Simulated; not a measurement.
# Bi2Au4, PBE: a self-consistent calculation at fixed positions

Program: an electronic-structure code (development build), plane waves with its own PAW datasets. The cell is strained, with displaced atoms. It was generated, and needn't be a real material.

## Input

Lengths are in Å, energies in eV and positions fractional. Keys for the starting density, mixing and convergence are left out.

```yaml
crystal:
  lattice:
    - [0.010307, 3.848436, 3.90033]
    - [3.880578, -0.010828, 3.921466]
    - [3.854469, 3.843462, 0.015281]
  atoms:
    - { symbol: Bi, position: [0.998131, 0.002517, 0.996949] }
    - { symbol: Bi, position: [0.260102, 0.250518, 0.235486] }
    - { symbol: Au, position: [0.619352, 0.620912, 0.634253] }
    - { symbol: Au, position: [0.127494, 0.617806, 0.627011] }
    - { symbol: Au, position: [0.624814, 0.629164, 0.110473] }
    - { symbol: Au, position: [0.603171, 0.124941, 0.629327] }
kpoints:
  mp_grid: { grid: [4, 4, 4], shift: [0.5, 0.0, 0.0] }
magnetization:
  spin_polarized: false
scf:
  occupations: { method: fermi_dirac }
  lower_state_search: "off"
hamiltonian:
  pseudopotentials: { kind: paw }
  xc: pbe
basis:
  ecutwfc: 420
```

## Result

- Free energy: -77389.7818 eV per cell, -12898.2970 eV per atom (its zero depends on the PAW datasets)
- Energy extrapolated to zero smearing: -77389.7511 eV per cell
- Valence electrons: 106
- k-points at the start of the run: 32
- Spin: not polarised

Electrons near each atom are the smooth valence density's integral over a sphere (radii in Å: Bi 1.40, Au 1.40). The spheres may overlap, only waves up to 11 Å⁻¹ are summed, and the values aren't ionic charges.

| Atom | Electrons |
|---|---|
| Bi 1 | 12.78 |
| Bi 2 | 12.78 |
| Au 3 | 18.03 |
| Au 4 | 18.04 |
| Au 5 | 18.04 |
| Au 6 | 18.03 |

Long-wave Fourier components of the smooth valence density, as its integral over the cell times exp(-iG·r), in electrons:

| h k l | d, Å | Re | Im |
|---|---|---|---|
| 0 1 0 | 4.493 | -11.0 | 9.86 |
| 1 1 1 | 4.477 | -8.66 | -12.3 |
| 1 0 0 | 4.461 | -13.1 | 8.51 |
| 0 0 1 | 4.453 | -7.53 | 12.8 |
| 1 1 0 | 3.903 | -1.82 | 0.51 |
| 0 1 1 | 3.862 | -0.50 | -0.85 |
| 1 0 1 | 3.851 | 0.32 | 0.06 |
| 1 2 1 | 2.758 | 14.3 | -0.25 |
| 0 1 -1 | 2.744 | 14.1 | 1.58 |
| 2 1 1 | 2.739 | 13.8 | 2.86 |
| 1 -1 0 | 2.733 | 14.2 | -0.64 |
| 1 0 -1 | 2.733 | 13.9 | 2.63 |
| 1 1 2 | 2.722 | 14.1 | 0.89 |
| 1 2 0 | 2.356 | 18.2 | 18.9 |

This state isn't known to be the ground state.
